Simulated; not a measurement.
# Y4InGe4Ni2, PBE +U: a self-consistent calculation at fixed positions

Program: an electronic-structure code (development build), plane waves with its own PAW datasets. The cell is a known structure type with other elements put in, at an estimated volume. It was generated, and needn't be a real material.

## Input

Lengths are in Å, energies in eV and positions fractional. Keys for the starting density, mixing and convergence are left out.

```yaml
crystal:
  lattice:
    - [0.0, 4.245446, 0.0]
    - [7.751033, -2.122723, 0.0]
    - [2.249367, 0.0, -6.683868]
  atoms:
    - { symbol: "Y", position: [0.40864, 0.81728, 0.38996] }
    - { symbol: "Y", position: [0.59136, 0.18272, 0.61004] }
    - { symbol: "Y", position: [0.34464, 0.68928, 0.93711] }
    - { symbol: "Y", position: [0.65536, 0.31072, 0.06289] }
    - { symbol: In, position: [0.0, 0.0, 0.0] }
    - { symbol: Ge, position: [0.20256, 0.40512, 0.7317] }
    - { symbol: Ge, position: [0.79744, 0.59488, 0.2683] }
    - { symbol: Ge, position: [0.06447, 0.12894, 0.338] }
    - { symbol: Ge, position: [0.93553, 0.87106, 0.662] }
    - { symbol: Ni, position: [0.21701, 0.43402, 0.3573] }
    - { symbol: Ni, position: [0.78299, 0.56598, 0.6427] }
kpoints:
  mp_grid: { grid: [5, 3, 3], shift: [0.5, 0.5, 0.5] }
magnetization:
  spin_polarized: false
scf:
  occupations: { method: fermi_dirac }
  lower_state_search: "off"
hamiltonian:
  pseudopotentials: { kind: paw }
  xc: pbe
  hubbard:
    projectors: all-electron-ortho-atomic
    sites: [{ species: Ni, l: d, u_eff: 4.4 }]
basis:
  ecutwfc: 420
```

## Result

- Free energy: -49856.6777 eV per cell, -4532.4252 eV per atom (its zero depends on the PAW datasets)
- Energy extrapolated to zero smearing: -49856.6095 eV per cell
- Valence electrons: 149
- k-points at the start of the run: 23
- Spin: not polarised

Electrons near each atom are the smooth valence density's integral over a sphere (radii in Å: Y 1.40, In 1.40, Ge 1.40, Ni 1.38). The spheres may overlap, only waves up to 11 Å⁻¹ are summed, and the values aren't ionic charges.

| Atom | Electrons |
|---|---|
| Y 1 | 8.91 |
| Y 2 | 8.91 |
| Y 3 | 8.90 |
| Y 4 | 8.90 |
| In 5 | 11.49 |
| Ge 6 | 13.12 |
| Ge 7 | 13.12 |
| Ge 8 | 13.21 |
| Ge 9 | 13.21 |
| Ni 10 | 17.83 |
| Ni 11 | 17.83 |

Eigenvalues of the Hubbard occupation matrices (for one spin):

- Ni 10 3d: 0.86 0.89 0.89 0.93 0.94
- Ni 11 3d: 0.86 0.89 0.89 0.93 0.94

Long-wave Fourier components of the smooth valence density, as its integral over the cell times exp(-iG·r), in electrons:

| h k l | d, Å | Re | Im |
|---|---|---|---|
| 0 1 0 | 7.346 | -22.6 | 0.00 |
| 0 0 1 | 6.684 | -23.4 | 0.00 |
| 0 1 1 | 5.984 | 3.80 | 0.00 |
| 0 1 -1 | 4.307 | 19.7 | 0.00 |
| 1 0 0 | 4.079 | 23.4 | 0.00 |
| 1 -1 0 | 4.079 | 23.4 | 0.00 |
| 0 2 1 | 3.766 | -17.6 | 0.00 |
| 0 2 0 | 3.673 | 18.0 | 0.00 |
| 1 0 1 | 3.627 | -14.3 | 0.00 |
| 1 -1 -1 | 3.627 | -14.3 | 0.00 |
| 0 1 2 | 3.490 | 26.0 | 0.00 |
| 1 0 -1 | 3.352 | 5.21 | 0.00 |
| 1 -1 1 | 3.352 | 5.20 | 0.00 |
| 0 0 2 | 3.342 | -17.0 | 0.00 |

This state isn't known to be the ground state.
